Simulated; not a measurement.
# CuNiSb2, PBE: a self-consistent calculation at fixed positions

Program: an electronic-structure code (development build), plane waves with its own PAW datasets. The cell is a known structure type with other elements put in, then strained and with its atoms displaced. It was generated, and needn't be a real material.

## Input

Lengths are in Å, energies in eV and positions fractional. Keys for the starting density, mixing and convergence are left out.

```yaml
crystal:
  lattice:
    - [3.986824, -0.000355, -0.008169]
    - [-1.993719, 3.452681, 0.007358]
    - [-0.010361, 0.004794, 5.064209]
  atoms:
    - { symbol: Cu, position: [0.045155, 0.055025, 0.015597] }
    - { symbol: Ni, position: [0.953219, 0.967899, 0.500611] }
    - { symbol: Sb, position: [0.347754, 0.612862, 0.295887] }
    - { symbol: Sb, position: [0.696037, 0.401873, 0.72147] }
kpoints:
  mp_grid: { grid: [5, 5, 4], shift: [0.0, 0.0, 0.0] }
magnetization:
  spin_polarized: false
scf:
  occupations: { method: gaussian, width: 0.2856 }
  lower_state_search: "off"
hamiltonian:
  pseudopotentials: { kind: paw }
  xc: pbe
basis:
  ecutwfc: 420
```

## Result

- Free energy: -25433.3316 eV per cell, -6358.3329 eV per atom (its zero depends on the PAW datasets)
- Energy extrapolated to zero smearing: -25433.3051 eV per cell
- Valence electrons: 67
- k-points at the start of the run: 51
- Spin: not polarised

Electrons near each atom are the smooth valence density's integral over a sphere (radii in Å: Cu 1.40, Ni 1.38, Sb 1.40). The spheres may overlap, only waves up to 11 Å⁻¹ are summed, and the values aren't ionic charges.

| Atom | Electrons |
|---|---|
| Cu 1 | 18.73 |
| Ni 2 | 18.27 |
| Sb 3 | 13.34 |
| Sb 4 | 13.31 |

Long-wave Fourier components of the smooth valence density, as the integral over the cell of the density times exp(-iG·r), in electrons:

| h k l | d, Å | Re | Im |
|---|---|---|---|
| 0 0 1 | 5.064 | -4.72 | -1.31 |
| 1 -1 0 | 3.453 | 26.2 | 2.64 |
| 0 1 0 | 3.453 | 13.2 | -1.59 |
| 1 0 0 | 3.452 | 19.7 | 1.14 |
| 1 -1 -1 | 2.859 | -14.8 | 1.56 |
| 1 0 -1 | 2.856 | 17.7 | -7.94 |
| 0 1 1 | 2.855 | 13.0 | -10.1 |
| 0 1 -1 | 2.850 | -6.31 | -6.32 |
| 1 0 1 | 2.849 | -12.2 | -6.72 |
| 1 -1 1 | 2.847 | 17.7 | -4.15 |
| 0 0 2 | 2.532 | 12.0 | -1.22 |
| 1 -1 -2 | 2.046 | 29.1 | 4.16 |
| 1 0 -2 | 2.044 | 21.8 | 2.21 |
| 0 1 2 | 2.044 | 25.3 | -4.65 |

This state isn't known to be the ground state. Spin polarisation was switched off, and a magnetic state may lie much lower.
